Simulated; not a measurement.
# Bi2HTe2S2, a composed functional: a self-consistent calculation at fixed positions

Program: an electronic-structure code (development build), plane waves with its own PAW datasets. The cell is a known structure type with other elements put in, then strained and with its atoms displaced. It was generated, and needn't be a real material.

## Input

Lengths are in Å, energies in eV and positions fractional. Keys for the starting density, mixing and convergence are left out.

```yaml
crystal:
  lattice:
    - [1.997389, 3.598066, 0.13138]
    - [-2.063187, 3.636054, 0.03362]
    - [0.330337, -2.110846, 12.946118]
  atoms:
    - { symbol: Bi, position: [0.592763, 0.580725, 0.745858] }
    - { symbol: Bi, position: [0.421681, 0.434338, 0.261395] }
    - { symbol: H, position: [0.988236, 0.019542, 0.997825] }
    - { symbol: Te, position: [0.882964, 0.875337, 0.615269] }
    - { symbol: Te, position: [0.131259, 0.133832, 0.383245] }
    - { symbol: S, position: [0.289873, 0.28561, 0.872221] }
    - { symbol: S, position: [0.69816, 0.723255, 0.131909] }
kpoints:
  mp_grid: { grid: [3, 3, 1], shift: [0, 0, 0] }
magnetization:
  spin_polarized: false
scf:
  occupations: { method: gaussian, width: 0.0216 }
hamiltonian:
  pseudopotentials: { kind: paw }
  xc:
    exchange: hjs_pbesol
    correlation: pbesol
    exx: { coeff: 0.306, omega: 0.242 }
basis:
  ecutwfc: 420
```

## Result

The hybrid ran on the mesh above. Its free energy and density were then corrected to a 5×5×2 mesh, by adding the change that a PBEsol run showed between the two meshes.

- Free energy: -40251.2877 eV per cell, -5750.1840 eV per atom (its zero depends on the PAW datasets)
- Valence electrons: 75
- k-points at the start of the run: 5
- Spin: not polarised

Electrons near each atom are the smooth valence density's integral over a sphere (radii in Å: Bi 1.40, H 0.66, Te 1.40, S 1.32). The spheres may overlap, only waves up to 11 Å⁻¹ are summed, and the values aren't ionic charges.

| Atom | Electrons |
|---|---|
| Bi 1 | 12.70 |
| Bi 2 | 12.74 |
| H 3 | 0.32 |
| Te 4 | 14.12 |
| Te 5 | 14.16 |
| S 6 | 5.06 |
| S 7 | 5.05 |

Long-wave Fourier components of the smooth valence density, as its integral over the cell times exp(-iG·r), in electrons:

| h k l | d, Å | Re | Im |
|---|---|---|---|
| 0 0 1 | 12.979 | -15.6 | -0.16 |
| 0 0 2 | 6.490 | -21.7 | 1.18 |
| 0 0 3 | 4.327 | 11.5 | 0.27 |
| 1 1 0 | 3.583 | 4.11 | -0.99 |
| 1 1 -1 | 3.583 | -2.52 | -0.12 |
| 0 1 0 | 3.547 | -2.40 | 0.31 |
| 0 1 -1 | 3.522 | 3.22 | -0.19 |
| 1 0 0 | 3.514 | -1.80 | -0.01 |
| 1 0 -1 | 3.414 | 3.47 | -0.41 |
| 1 0 1 | 3.370 | -25.1 | 1.50 |
| 1 1 1 | 3.338 | -4.58 | -0.70 |
| 1 1 -2 | 3.337 | -24.5 | 2.11 |
| 0 1 1 | 3.329 | -23.2 | 0.78 |
| 0 1 -2 | 3.268 | -3.75 | 0.39 |

This state isn't known to be the ground state.
